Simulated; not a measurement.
# Sr2Cu3S2Cl2, revPBE: a self-consistent calculation at fixed positions

Program: an electronic-structure code (development build), plane waves with its own PAW datasets. The cell is a known structure type with other elements put in, at an estimated volume. It was generated, and needn't be a real material.

## Input

Lengths are in Å, energies in eV and positions fractional. Keys for the starting density, mixing and convergence are left out.

```yaml
crystal:
  lattice:
    - [0.0, 4.27677, 0.0]
    - [4.27677, 0.0, 0.0]
    - [2.138385, 2.138385, -9.937762]
  atoms:
    - { symbol: Sr, position: [0.5921, 0.5921, 0.8158] }
    - { symbol: Sr, position: [0.4079, 0.4079, 0.1842] }
    - { symbol: Cu, position: [0.0, 0.0, 0.0] }
    - { symbol: S, position: [0.171, 0.171, 0.658] }
    - { symbol: S, position: [0.829, 0.829, 0.342] }
    - { symbol: Cu, position: [0.25, 0.75, 0.5] }
    - { symbol: Cu, position: [0.75, 0.25, 0.5] }
    - { symbol: Cl, position: [0.0, 0.5, 0.0] }
    - { symbol: Cl, position: [0.5, 0.0, 0.0] }
kpoints:
  mp_grid: { grid: [4, 4, 2], shift: [0.0, 0.0, 0.5] }
magnetization:
  spin_polarized: false
scf:
  occupations: { method: fermi_dirac }
  lower_state_search: "off"
hamiltonian:
  pseudopotentials: { kind: paw }
  xc: revpbe
basis:
  ecutwfc: 420
```

## Result

- Free energy: -30963.1695 eV per cell, -3440.3522 eV per atom (its zero depends on the PAW datasets)
- Energy extrapolated to zero smearing: -30963.1280 eV per cell
- Valence electrons: 103
- k-points at the start of the run: 10
- Spin: not polarised

Electrons near each atom are the smooth valence density's integral over a sphere (radii in Å: Sr 1.40, Cu 1.40, S 1.32, Cl 1.28). The spheres may overlap, only waves up to 11 Å⁻¹ are summed, and the values aren't ionic charges.

| Atom | Electrons |
|---|---|
| Sr 1 | 8.11 |
| Sr 2 | 8.11 |
| Cu 3 | 19.40 |
| S 4 | 5.20 |
| S 5 | 5.20 |
| Cu 6 | 18.15 |
| Cu 7 | 18.15 |
| Cl 8 | 6.62 |
| Cl 9 | 6.62 |

Long-wave Fourier components of the smooth valence density, as its integral over the cell times exp(-iG·r), in electrons:

| h k l | d, Å | Re | Im |
|---|---|---|---|
| 0 0 1 | 9.938 | -4.26 | 0.00 |
| 0 0 2 | 4.969 | 48.8 | 0.00 |
| 0 1 0 | 4.181 | 9.64 | 0.00 |
| 0 1 1 | 4.181 | 9.64 | 0.00 |
| 1 0 0 | 4.181 | 9.64 | 0.00 |
| 1 0 1 | 4.181 | 9.64 | 0.00 |
| 0 1 2 | 3.593 | 10.5 | 0.00 |
| 0 1 -1 | 3.593 | 10.5 | 0.00 |
| 1 0 2 | 3.593 | 10.5 | 0.00 |
| 1 0 -1 | 3.593 | 10.5 | 0.00 |
| 0 0 3 | 3.313 | -10.8 | 0.00 |
| 1 1 1 | 3.024 | -6.99 | 0.00 |
| 1 -1 0 | 3.024 | -6.99 | 0.00 |
| 0 1 3 | 2.912 | 25.9 | 0.00 |

This state isn't known to be the ground state.
